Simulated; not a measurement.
# Rb2Ag6Se4, BLYP: a self-consistent calculation at fixed positions

Program: an electronic-structure code (development build), plane waves with its own PAW datasets. The cell is a known structure type with other elements put in, then strained and with its atoms displaced. It was generated, and needn't be a real material.

## Input

Lengths are in Å, energies in eV and positions fractional. Keys for the starting density, mixing and convergence are left out.

```yaml
crystal:
  lattice:
    - [0.029175, 4.462705, -0.028976]
    - [8.502255, -2.176359, -0.051652]
    - [3.624684, 0.077769, -8.525832]
  atoms:
    - { symbol: Rb, position: [0.180542, 0.305917, 0.934823] }
    - { symbol: Rb, position: [0.909839, 0.777381, 0.012422] }
    - { symbol: Ag, position: [0.574111, 0.191241, 0.343583] }
    - { symbol: Ag, position: [0.386088, 0.802845, 0.629756] }
    - { symbol: Se, position: [0.51261, 0.084718, 0.759075] }
    - { symbol: Se, position: [0.504255, 0.961581, 0.227951] }
    - { symbol: Ag, position: [0.035287, 0.121004, 0.568301] }
    - { symbol: Ag, position: [0.910672, 0.866995, 0.394511] }
    - { symbol: Se, position: [0.162864, 0.41112, 0.335254] }
    - { symbol: Se, position: [0.785117, 0.658368, 0.64738] }
    - { symbol: Ag, position: [0.624612, 0.341474, 0.577487] }
    - { symbol: Ag, position: [0.339216, 0.624994, 0.455086] }
kpoints:
  mp_grid: { grid: [4, 3, 2], shift: [0.5, 0.5, 0.5] }
magnetization:
  spin_polarized: false
scf:
  occupations: { method: gaussian, width: 0.0884 }
  lower_state_search: "off"
hamiltonian:
  pseudopotentials: { kind: paw }
  xc: blyp
basis:
  ecutwfc: 420
```

## Result

- Free energy: -74117.0735 eV per cell, -6176.4228 eV per atom (its zero depends on the PAW datasets)
- Energy extrapolated to zero smearing: -74117.0735 eV per cell
- Valence electrons: 196
- k-points at the start of the run: 12
- Spin: not polarised

Electrons near each atom are the smooth valence density's integral over a sphere (radii in Å: Rb 1.40, Ag 1.40, Se 1.40). The spheres may overlap, only waves up to 11 Å⁻¹ are summed, and the values aren't ionic charges.

| Atom | Electrons |
|---|---|
| Rb 1 | 7.43 |
| Rb 2 | 7.44 |
| Ag 3 | 18.00 |
| Ag 4 | 18.16 |
| Se 5 | 15.30 |
| Se 6 | 15.08 |
| Ag 7 | 18.08 |
| Ag 8 | 18.28 |
| Se 9 | 15.05 |
| Se 10 | 15.29 |
| Ag 11 | 18.31 |
| Ag 12 | 18.16 |

Long-wave Fourier components of the smooth valence density, as its integral over the cell times exp(-iG·r), in electrons:

| h k l | d, Å | Re | Im |
|---|---|---|---|
| 0 0 1 | 8.497 | -84.6 | -0.34 |
| 0 1 0 | 7.812 | 20.2 | -0.28 |
| 0 1 1 | 7.405 | 0.53 | -5.26 |
| 0 1 -1 | 4.866 | 9.32 | -0.79 |
| 0 1 2 | 4.574 | -7.72 | 4.42 |
| 1 0 0 | 4.298 | -25.5 | 0.23 |
| 1 -1 0 | 4.283 | -10.4 | 2.31 |
| 0 2 1 | 4.249 | 38.5 | -6.40 |
| 0 0 2 | 4.248 | 2.42 | -2.19 |
| 1 0 1 | 4.039 | 0.94 | -5.43 |
| 1 -1 -1 | 3.983 | -19.2 | -10.6 |
| 0 2 0 | 3.906 | -20.8 | -2.26 |
| 0 2 2 | 3.703 | -31.9 | 9.00 |
| 1 -1 1 | 3.684 | 13.5 | -0.96 |

This state isn't known to be the ground state.
